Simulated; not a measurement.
# Ag2Ge2Ce, a composed functional: a self-consistent calculation at fixed positions

Program: an electronic-structure code (development build), plane waves with its own PAW datasets. The cell is a crystal's, with a point defect. It was generated, and needn't be a real material.

## Input

Lengths are in Å, energies in eV and positions fractional. Keys for the starting density, mixing and convergence are left out.

```yaml
crystal:
  lattice:
    - [0.087458, 3.979412, 0.016558]
    - [4.225666, 0.087458, 0.07691]
    - [2.058368, 2.012295, -5.584348]
  atoms:
    - { symbol: Ag, position: [0.37059, 0.374527, 0.247105] }
    - { symbol: Ge, position: [0.652441, 0.633994, 0.716494] }
    - { symbol: Ce, position: [0.001117, 0.018218, 0.997335] }
    - { symbol: Ag, position: [0.72715, 0.223744, 0.527673] }
    - { symbol: Ge, position: [0.23161, 0.746382, 0.512112] }
kpoints:
  mp_grid: { grid: [5, 5, 3], shift: [0.5, 0.0, 0.0] }
magnetization:
  spin_polarized: false
scf:
  occupations: { method: methfessel_paxton, width: 0.1715 }
  lower_state_search: "off"
hamiltonian:
  pseudopotentials: { kind: paw }
  xc: { exchange: { b88: 0.69, pbe: 0.31 }, correlation: pbe }
basis:
  ecutwfc: 420
```

## Result

- Free energy: -30402.2941 eV per cell, -6080.4588 eV per atom (its zero depends on the PAW datasets)
- Energy extrapolated to zero smearing: -30402.3049 eV per cell
- Valence electrons: 78
- k-points at the start of the run: 38
- Spin: not polarised

Electrons near each atom are the smooth valence density's integral over a sphere (radii in Å: Ag 1.40, Ge 1.40, Ce 1.40). The spheres may overlap, only waves up to 11 Å⁻¹ are summed, and the values aren't ionic charges.

| Atom | Electrons |
|---|---|
| Ag 1 | 18.38 |
| Ge 2 | 13.52 |
| Ce 3 | 9.29 |
| Ag 4 | 18.51 |
| Ge 5 | 13.31 |

Long-wave Fourier components of the smooth valence density, as its integral over the cell times exp(-iG·r), in electrons:

| h k l | d, Å | Re | Im |
|---|---|---|---|
| 0 0 1 | 5.628 | -22.2 | -0.68 |
| 0 1 0 | 3.999 | -9.11 | -6.67 |
| 0 1 1 | 3.907 | -11.1 | 4.45 |
| 1 0 0 | 3.758 | -10.8 | 1.89 |
| 1 0 1 | 3.742 | -12.7 | -1.78 |
| 1 1 1 | 2.958 | 4.47 | -2.31 |
| 0 1 -1 | 2.855 | 17.6 | -2.55 |
| 1 -1 0 | 2.835 | 3.97 | -0.98 |
| 0 0 2 | 2.814 | 3.95 | -9.57 |
| 0 1 2 | 2.756 | 19.3 | 2.16 |
| 1 0 -1 | 2.738 | 22.6 | -6.82 |
| 1 0 2 | 2.720 | 21.4 | 6.45 |
| 1 1 0 | 2.651 | 20.9 | 6.90 |
| 1 1 2 | 2.587 | 22.4 | -3.28 |

This state isn't known to be the ground state.
